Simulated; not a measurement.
# NbCrF6, PBE: a self-consistent calculation at fixed positions

Program: an electronic-structure code (development build), plane waves with its own PAW datasets. The cell is strained, with displaced atoms. It was generated, and needn't be a real material.

## Input

Lengths are in Å, energies in eV and positions fractional. Keys for the starting density, mixing and convergence are left out.

```yaml
crystal:
  lattice:
    - [0.017347, 5.581418, -0.010023]
    - [5.573843, 0.017347, 0.022704]
    - [2.778275, 2.807028, -4.274015]
  atoms:
    - { symbol: Nb, position: [0.012254, 0.001748, 0.998524] }
    - { symbol: Cr, position: [0.490507, 0.48594, 0.012568] }
    - { symbol: F, position: [0.249974, 0.233267, 0.003063] }
    - { symbol: F, position: [0.251799, 0.76227, 0.989881] }
    - { symbol: F, position: [0.762028, 0.756672, 0.999516] }
    - { symbol: F, position: [0.752589, 0.243228, 0.99942] }
    - { symbol: F, position: [0.206418, 0.198617, 0.575401] }
    - { symbol: F, position: [0.787803, 0.787393, 0.431753] }
kpoints:
  mp_grid: { grid: [4, 4, 4], shift: [0.5, 0.0, 0.0] }
magnetization:
  spin_polarized: false
scf:
  occupations: { method: fermi_dirac }
  lower_state_search: "off"
hamiltonian:
  pseudopotentials: { kind: paw }
  xc: pbe
basis:
  ecutwfc: 420
```

## Result

- Free energy: -12782.3132 eV per cell, -1597.7892 eV per atom (its zero depends on the PAW datasets)
- Energy extrapolated to zero smearing: -12782.1862 eV per cell
- Valence electrons: 69
- k-points at the start of the run: 32
- Spin: not polarised

Electrons near each atom are the smooth valence density's integral over a sphere (radii in Å: Nb 1.40, Cr 1.40, F 0.96). The spheres may overlap, only waves up to 11 Å⁻¹ are summed, and the values aren't ionic charges.

| Atom | Electrons |
|---|---|
| Nb 1 | 12.70 |
| Cr 2 | 13.26 |
| F 3 | 6.80 |
| F 4 | 6.79 |
| F 5 | 6.75 |
| F 6 | 6.76 |
| F 7 | 6.79 |
| F 8 | 6.77 |

Long-wave Fourier components of the smooth valence density, as its integral over the cell times exp(-iG·r), in electrons:

| h k l | d, Å | Re | Im |
|---|---|---|---|
| 0 1 0 | 4.688 | 3.12 | -0.91 |
| 1 0 1 | 4.683 | 1.07 | -0.38 |
| 1 0 0 | 4.668 | 1.59 | -1.28 |
| 0 1 1 | 4.654 | 1.21 | -0.05 |
| 0 0 1 | 4.280 | 33.6 | -0.23 |
| 1 1 1 | 3.956 | 31.3 | 0.78 |
| 1 -1 0 | 3.932 | 31.2 | -2.06 |
| 1 1 0 | 2.910 | 6.34 | -0.04 |
| 1 -1 1 | 2.908 | 6.04 | -2.14 |
| 1 1 2 | 2.901 | 5.61 | -0.09 |
| 1 -1 -1 | 2.884 | 5.75 | -0.32 |
| 2 0 1 | 2.791 | 4.54 | 0.42 |
| 0 2 1 | 2.787 | 4.61 | 0.92 |
| 0 1 -1 | 2.548 | -7.66 | -1.99 |

This state isn't known to be the ground state.
